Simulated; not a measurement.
# O6Sr2CuTe, revPBE0: a self-consistent calculation at fixed positions

Program: an electronic-structure code (development build), plane waves with its own PAW datasets. The cell matches entry 1521260 of the Crystallography Open Database, at 1.021 times its volume per atom.

## Input

Lengths are in Å, energies in eV and positions fractional. Keys for the starting density, mixing and convergence are left out.

```yaml
crystal:
  lattice:
    - [0.0, 5.468418, 0.0]
    - [5.468418, 0.0, 0.0]
    - [2.734209, 2.734209, -4.262522]
  atoms:
    - { symbol: O, position: [0.206, 0.297, 0.0] }
    - { symbol: O, position: [0.297, 0.794, 0.0] }
    - { symbol: O, position: [0.794, 0.703, 0.0] }
    - { symbol: O, position: [0.703, 0.206, 0.0] }
    - { symbol: O, position: [0.28, 0.28, 0.44] }
    - { symbol: O, position: [0.72, 0.72, 0.56] }
    - { symbol: Sr, position: [0.75, 0.25, 0.5] }
    - { symbol: Sr, position: [0.25, 0.75, 0.5] }
    - { symbol: Cu, position: [0.0, 0.0, 0.0] }
    - { symbol: Te, position: [0.5, 0.5, 0.0] }
kpoints:
  mp_grid: { grid: [2, 2, 3], shift: [0, 0, 0] }
magnetization:
  spin_polarized: false
scf:
  occupations: { method: methfessel_paxton, width: 0.0383 }
hamiltonian:
  pseudopotentials: { kind: paw }
  xc: revpbe0
basis:
  ecutwfc: 420
```

## Result

The hybrid ran on the mesh above. Its free energy and density were then corrected to a 4×4×4 mesh, by adding the change that a revPBE run showed between the two meshes.

- Free energy: -24127.3296 eV per cell, -2412.7330 eV per atom (its zero depends on the PAW datasets)
- Valence electrons: 91
- k-points at the start of the run: 8
- Spin: not polarised

Electrons near each atom are the smooth valence density's integral over a sphere (radii in Å: O 0.95, Sr 1.40, Cu 1.40, Te 1.40). The spheres may overlap, only waves up to 11 Å⁻¹ are summed, and the values aren't ionic charges.

| Atom | Electrons |
|---|---|
| O 1 | 5.77 |
| O 2 | 5.77 |
| O 3 | 5.77 |
| O 4 | 5.77 |
| O 5 | 5.80 |
| O 6 | 5.80 |
| Sr 7 | 8.01 |
| Sr 8 | 8.01 |
| Cu 9 | 18.85 |
| Te 10 | 15.40 |

Long-wave Fourier components of the smooth valence density, as its integral over the cell times exp(-iG·r), in electrons:

| h k l | d, Å | Re | Im |
|---|---|---|---|
| 0 1 0 | 4.603 | 2.37 | 0.00 |
| 0 1 1 | 4.603 | 2.37 | 0.00 |
| 1 0 0 | 4.603 | 2.37 | 0.00 |
| 1 0 1 | 4.603 | 2.37 | 0.00 |
| 0 0 1 | 4.263 | 26.4 | 0.00 |
| 1 1 1 | 3.867 | 23.4 | 0.00 |
| 1 -1 0 | 3.867 | 23.4 | 0.00 |
| 1 1 0 | 2.864 | 22.0 | 0.00 |
| 1 1 2 | 2.864 | 22.0 | 0.00 |
| 1 -1 1 | 2.864 | 22.0 | 0.00 |
| 1 -1 -1 | 2.864 | 22.0 | 0.00 |
| 0 2 1 | 2.734 | 24.8 | 0.00 |
| 2 0 1 | 2.734 | 24.8 | 0.00 |
| 0 1 2 | 2.522 | 9.61 | 0.00 |

This state isn't known to be the ground state.
